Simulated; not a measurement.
# CoO3Ba, r2SCAN +U: a self-consistent calculation at fixed positions

Program: an electronic-structure code (development build), plane waves with its own PAW datasets. The cell is a known structure type with other elements put in, at an estimated volume. It was generated, and needn't be a real material.

## Input

Lengths are in Å, energies in eV and positions fractional. Keys for the starting density, mixing and convergence are left out.

```yaml
crystal:
  lattice:
    - [3.91609034, 0.0, 0.0]
    - [0.0, 3.91609034, 0.0]
    - [0.0, 0.0, 3.91609034]
  symmetry: { detect: false, time_reversal: true }
  atoms:
    - { symbol: Co, position: [0.0, 0.0, 0.0], spin: 5.0 }
    - { symbol: O, position: [0.5, 0.0, 0.0] }
    - { symbol: O, position: [0.0, 0.5, 0.0] }
    - { symbol: O, position: [0.0, 0.0, 0.5] }
    - { symbol: Ba, position: [0.5, 0.5, 0.5] }
kpoints:
  mp_grid: { grid: [5, 5, 5], shift: [0.5, 0.5, 0.5] }
magnetization:
  spin_polarized: true
scf:
  occupations: { method: fermi_dirac, width: 0.0132 }
hamiltonian:
  pseudopotentials: { kind: paw }
  xc: r2scan
  hubbard:
    projectors: all-electron-ortho-atomic
    sites: [{ species: Co, l: d, u_eff: 5.78 }]
basis:
  ecutwfc: 500
```

## Result

- Free energy: -12800.4526 eV per cell, -2560.0905 eV per atom (its zero depends on the PAW datasets)
- Energy extrapolated to zero smearing: -12800.4516 eV per cell
- Valence electrons: 45
- k-points at the start of the run: 63
- Spin: collinear
- Total spin moment of the cell: about 1.0 μB

Electrons near each atom are the smooth valence density's integral over a sphere (radii in Å: Co 1.39, O 0.95, Ba 1.40). The spheres may overlap, only waves up to 11 Å⁻¹ are summed, and the values aren't ionic charges. The spin moments are the program's own, from other spheres that don't overlap.

| Atom | Electrons | Spin moment, μB |
|---|---|---|
| Co 1 | 17.24 | 2.22 |
| O 2 | 5.65 | -0.45 |
| O 3 | 5.65 | -0.45 |
| O 4 | 5.65 | -0.45 |
| Ba 5 | 7.46 | 0.00 |

Eigenvalues of the Hubbard occupation matrices (spin up; spin down):

- Co 1 3d: 0.87 0.87 0.99 0.99 1.00; 0.06 0.15 0.15 1.00 1.00

Long-wave Fourier components of the smooth valence density, as the integral over the cell of the density times exp(-iG·r), in electrons:

| h k l | d, Å | Re | Im |
|---|---|---|---|
| 0 0 1 | 3.916 | 13.7 | 0.00 |
| 0 1 0 | 3.916 | 13.7 | 0.00 |
| 1 0 0 | 3.916 | 13.7 | 0.00 |
| 0 1 1 | 2.769 | 10.5 | 0.00 |
| 0 1 -1 | 2.769 | 10.5 | 0.00 |
| 1 0 1 | 2.769 | 10.5 | 0.00 |
| 1 0 -1 | 2.769 | 10.5 | 0.00 |
| 1 1 0 | 2.769 | 10.5 | 0.00 |
| 1 -1 0 | 2.769 | 10.5 | 0.00 |
| 1 1 1 | 2.261 | -1.72 | 0.00 |
| 1 1 -1 | 2.261 | -1.67 | 0.00 |
| 1 -1 1 | 2.261 | -1.72 | 0.00 |
| 1 -1 -1 | 2.261 | -1.72 | 0.00 |
| 0 0 2 | 1.958 | 18.9 | 0.00 |

This state isn't known to be the ground state.
